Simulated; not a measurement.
# Hg2Nb2Pb2, PBE: a self-consistent calculation at fixed positions

Program: an electronic-structure code (development build), plane waves with its own PAW datasets. The cell is a known structure type with other elements put in, then strained and with its atoms displaced. It was generated, and needn't be a real material.

## Input

Lengths are in Å, energies in eV and positions fractional. Keys for the starting density, mixing and convergence are left out.

```yaml
crystal:
  lattice:
    - [4.554307, -0.075296, 0.012499]
    - [-2.342362, 4.101271, 0.029277]
    - [0.018758, 0.061563, 6.855017]
  atoms:
    - { symbol: Hg, position: [0.333984, 0.670686, 0.256682] }
    - { symbol: Hg, position: [0.671196, 0.320411, 0.753024] }
    - { symbol: Nb, position: [0.991651, 0.987621, 0.007828] }
    - { symbol: Nb, position: [0.965002, 0.975696, 0.491779] }
    - { symbol: Pb, position: [0.346155, 0.672917, 0.724746] }
    - { symbol: Pb, position: [0.656047, 0.332, 0.276807] }
kpoints:
  mp_grid: { grid: [5, 5, 3], shift: [0.5, 0.5, 0.5] }
magnetization:
  spin_polarized: false
scf:
  occupations: { method: fermi_dirac, width: 0.0538 }
  lower_state_search: "off"
hamiltonian:
  pseudopotentials: { kind: paw }
  xc: pbe
basis:
  ecutwfc: 420
```

## Result

- Free energy: -60538.5753 eV per cell, -10089.7625 eV per atom (its zero depends on the PAW datasets)
- Energy extrapolated to zero smearing: -60538.5374 eV per cell
- Valence electrons: 94
- k-points at the start of the run: 38
- Spin: not polarised

Electrons near each atom are the smooth valence density's integral over a sphere (radii in Å: Hg 1.40, Nb 1.40, Pb 1.40). The spheres may overlap, only waves up to 11 Å⁻¹ are summed, and the values aren't ionic charges.

| Atom | Electrons |
|---|---|
| Hg 1 | 18.88 |
| Hg 2 | 18.84 |
| Nb 3 | 11.07 |
| Nb 4 | 11.24 |
| Pb 5 | 12.30 |
| Pb 6 | 12.31 |

Long-wave Fourier components of the smooth valence density, as its integral over the cell times exp(-iG·r), in electrons:

| h k l | d, Å | Re | Im |
|---|---|---|---|
| 0 0 1 | 6.854 | -4.39 | -1.12 |
| 0 1 0 | 4.061 | -5.43 | 1.82 |
| 1 -1 0 | 4.028 | -7.98 | 1.05 |
| 1 0 0 | 3.917 | -8.19 | 2.69 |
| 0 1 1 | 3.522 | 11.6 | -1.21 |
| 1 -1 -1 | 3.478 | -6.65 | 0.60 |
| 1 -1 1 | 3.467 | 9.42 | -3.35 |
| 0 1 -1 | 3.467 | -8.47 | -1.41 |
| 0 0 2 | 3.427 | -28.2 | 1.88 |
| 1 0 1 | 3.421 | -8.21 | -1.18 |
| 1 0 -1 | 3.381 | 11.8 | -0.15 |
| 0 1 2 | 2.643 | 30.4 | 0.82 |
| 1 -1 -2 | 2.615 | 25.7 | 0.47 |
| 1 -1 2 | 2.606 | 31.9 | -0.97 |

This state isn't known to be the ground state.
